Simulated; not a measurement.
# Y2H4, PBEsol: a self-consistent calculation at fixed positions

Program: an electronic-structure code (development build), plane waves with its own PAW datasets. The cell is a known structure type with other elements put in, at an estimated volume. It was generated, and needn't be a real material.

## Input

Lengths are in Å, energies in eV and positions fractional. Keys for the starting density, mixing and convergence are left out.

```yaml
crystal:
  lattice:
    - [0.0, 3.312553, 3.312553]
    - [3.312553, 0.0, 3.312553]
    - [3.312553, 3.312553, 0.0]
  atoms:
    - { symbol: "Y", position: [0.0, 0.0, 0.0] }
    - { symbol: "Y", position: [0.25, 0.25, 0.25] }
    - { symbol: H, position: [0.625, 0.625, 0.625] }
    - { symbol: H, position: [0.125, 0.625, 0.625] }
    - { symbol: H, position: [0.625, 0.625, 0.125] }
    - { symbol: H, position: [0.625, 0.125, 0.625] }
kpoints:
  mp_grid: { grid: [5, 5, 5], shift: [0.0, 0.0, 0.0] }
magnetization:
  spin_polarized: false
scf:
  occupations: { method: fermi_dirac }
  lower_state_search: "off"
hamiltonian:
  pseudopotentials: { kind: paw }
  xc: pbesol
basis:
  ecutwfc: 420
```

## Result

- Free energy: -7649.3098 eV per cell, -1274.8850 eV per atom (its zero depends on the PAW datasets)
- Energy extrapolated to zero smearing: -7649.2076 eV per cell
- Valence electrons: 26
- k-points at the start of the run: 10
- Spin: not polarised

Electrons near each atom are the smooth valence density's integral over a sphere (radii in Å: Y 1.40, H 0.66). The spheres may overlap, only waves up to 11 Å⁻¹ are summed, and the values aren't ionic charges.

| Atom | Electrons |
|---|---|
| Y 1 | 9.06 |
| Y 2 | 9.06 |
| H 3 | 0.53 |
| H 4 | 0.53 |
| H 5 | 0.53 |
| H 6 | 0.53 |

Long-wave Fourier components of the smooth valence density, as the integral over the cell of the density times exp(-iG·r), in electrons:

| h k l | d, Å | Re | Im |
|---|---|---|---|
| 0 1 0 | 3.825 | 5.49 | -5.49 |
| 1 0 0 | 3.825 | 5.49 | -5.49 |
| 0 0 1 | 3.825 | 5.49 | -5.49 |
| 1 1 1 | 3.825 | 5.49 | 5.49 |
| 1 -1 0 | 2.342 | 7.51 | 0.00 |
| 0 1 -1 | 2.342 | 7.51 | 0.00 |
| 1 0 -1 | 2.342 | 7.51 | 0.00 |
| 1 2 1 | 2.342 | 7.51 | 0.00 |
| 2 1 1 | 2.342 | 7.51 | 0.00 |
| 1 1 2 | 2.342 | 7.51 | 0.00 |
| 0 1 2 | 1.998 | 3.38 | 3.38 |
| 0 2 1 | 1.998 | 3.38 | 3.38 |
| 1 0 2 | 1.998 | 3.38 | 3.38 |
| 1 1 -1 | 1.998 | 3.38 | -3.38 |

This state isn't known to be the ground state.
